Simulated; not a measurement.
# O6Ba2YRu, RPBE: a self-consistent calculation at fixed positions

Program: an electronic-structure code (development build), plane waves with its own PAW datasets. The cell is strained, with displaced atoms. It was generated, and needn't be a real material.

## Input

Lengths are in Å, energies in eV and positions fractional. Keys for the starting density, mixing and convergence are left out.

```yaml
crystal:
  lattice:
    - [0.00418, 4.108914, 4.105789]
    - [4.109282, 0.001037, 4.108932]
    - [4.104913, 4.107688, 0.005406]
  atoms:
    - { symbol: O, position: [0.765319, 0.259163, 0.277642] }
    - { symbol: O, position: [0.25473, 0.785239, 0.235703] }
    - { symbol: O, position: [0.280538, 0.704073, 0.770303] }
    - { symbol: O, position: [0.75367, 0.233825, 0.721549] }
    - { symbol: O, position: [0.278913, 0.273622, 0.703667] }
    - { symbol: O, position: [0.716409, 0.739129, 0.254013] }
    - { symbol: Ba, position: [0.258254, 0.256963, 0.250341] }
    - { symbol: Ba, position: [0.734778, 0.799131, 0.732219] }
    - { symbol: "Y", position: [0.974386, 0.006845, 0.024699] }
    - { symbol: Ru, position: [0.499347, 0.490936, 0.491167] }
kpoints:
  mp_grid: { grid: [4, 4, 4], shift: [0.0, 0.0, 0.0] }
magnetization:
  spin_polarized: false
scf:
  occupations: { method: tetrahedron }
  lower_state_search: "off"
hamiltonian:
  pseudopotentials: { kind: paw }
  xc: rpbe
total_charge: -1
basis:
  ecutwfc: 420
```

## Result

- Free energy: -25069.4122 eV per cell, -2506.9412 eV per atom (its zero depends on the PAW datasets)
- Valence electrons: 84
- k-points at the start of the run: 36
- Spin: not polarised

Electrons near each atom are the smooth valence density's integral over a sphere (radii in Å: O 0.95, Ba 1.40, Y 1.40, Ru 1.40). The spheres may overlap, only waves up to 11 Å⁻¹ are summed, and the values aren't ionic charges.

| Atom | Electrons |
|---|---|
| O 1 | 5.85 |
| O 2 | 5.76 |
| O 3 | 5.70 |
| O 4 | 5.75 |
| O 5 | 5.82 |
| O 6 | 5.78 |
| Ba 7 | 7.48 |
| Ba 8 | 7.51 |
| Y 9 | 9.55 |
| Ru 10 | 16.42 |

Long-wave Fourier components of the smooth valence density, as its integral over the cell times exp(-iG·r), in electrons:

| h k l | d, Å | Re | Im |
|---|---|---|---|
| 1 1 1 | 4.745 | -10.2 | -1.68 |
| 0 1 0 | 4.744 | -4.47 | -1.52 |
| 1 0 0 | 4.739 | -8.53 | 1.18 |
| 0 0 1 | 4.737 | -8.02 | -2.17 |
| 1 0 1 | 4.108 | 18.2 | -2.73 |
| 0 1 1 | 4.105 | 18.4 | 3.34 |
| 1 1 0 | 4.105 | 19.0 | 2.29 |
| 1 2 1 | 2.906 | 11.6 | -0.71 |
| 2 1 1 | 2.904 | 12.0 | -2.78 |
| 1 -1 0 | 2.904 | 12.1 | 4.25 |
| 1 1 2 | 2.904 | 12.4 | 3.72 |
| 0 1 -1 | 2.903 | 11.9 | 4.66 |
| 1 0 -1 | 2.900 | 12.2 | 0.44 |
| 2 1 2 | 2.478 | -4.37 | -1.13 |

This state isn't known to be the ground state.
